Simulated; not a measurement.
# Ge2Ni2Pr, r2SCAN: a self-consistent calculation at fixed positions

Program: an electronic-structure code (development build), plane waves with its own PAW datasets. The cell is a known structure type with other elements put in, then strained and with its atoms displaced. It was generated, and needn't be a real material.

## Input

Lengths are in Å, energies in eV and positions fractional. Keys for the starting density, mixing and convergence are left out.

```yaml
crystal:
  lattice:
    - [-0.0539, 4.088725, 0.028083]
    - [4.103253, -0.0539, 0.077066]
    - [1.933024, 1.984015, -4.727508]
  atoms:
    - { symbol: Ge, position: [0.401254, 0.412993, 0.248582] }
    - { symbol: Ge, position: [0.675522, 0.65912, 0.743341] }
    - { symbol: Ni, position: [0.304222, 0.771202, 0.472823] }
    - { symbol: Ni, position: [0.724929, 0.250154, 0.503921] }
    - { symbol: Pr, position: [0.035914, 0.055374, 0.961682] }
kpoints:
  mp_grid: { grid: [5, 5, 4], shift: [0.0, 0.5, 0.5] }
magnetization:
  spin_polarized: false
scf:
  occupations: { method: fermi_dirac, width: 0.0715 }
  lower_state_search: standard
hamiltonian:
  pseudopotentials: { kind: paw }
  xc: r2scan
basis:
  ecutwfc: 500
```

## Result

- Free energy: -27246.8404 eV per cell, -5449.3681 eV per atom (its zero depends on the PAW datasets)
- Energy extrapolated to zero smearing: -27246.7563 eV per cell
- Valence electrons: 77
- k-points at the start of the run: 50
- Spin: not polarised

Electrons near each atom are the smooth valence density's integral over a sphere (radii in Å: Ge 1.40, Ni 1.38, Pr 1.40). The spheres may overlap, only waves up to 11 Å⁻¹ are summed, and the values aren't ionic charges.

| Atom | Electrons |
|---|---|
| Ge 1 | 13.53 |
| Ge 2 | 13.40 |
| Ni 3 | 17.98 |
| Ni 4 | 18.00 |
| Pr 5 | 10.50 |

Long-wave Fourier components of the smooth valence density, as its integral over the cell times exp(-iG·r), in electrons:

| h k l | d, Å | Re | Im |
|---|---|---|---|
| 0 0 1 | 4.777 | -23.4 | -0.17 |
| 0 1 0 | 3.821 | -6.29 | 0.84 |
| 1 0 0 | 3.778 | -14.0 | 2.43 |
| 1 0 1 | 3.738 | -4.06 | 3.53 |
| 0 1 1 | 3.717 | -6.41 | 2.20 |
| 1 -1 0 | 2.934 | -2.24 | 1.03 |
| 1 1 1 | 2.857 | -4.16 | -7.55 |
| 0 1 -1 | 2.563 | 11.6 | -4.93 |
| 1 0 -1 | 2.530 | 25.0 | -6.80 |
| 1 -1 1 | 2.519 | 29.8 | 2.68 |
| 1 0 2 | 2.495 | 14.0 | -1.25 |
| 1 1 0 | 2.493 | 25.5 | -5.33 |
| 1 -1 -1 | 2.482 | 25.6 | -2.71 |
| 0 1 2 | 2.470 | 13.2 | -1.95 |

This state isn't known to be the ground state.
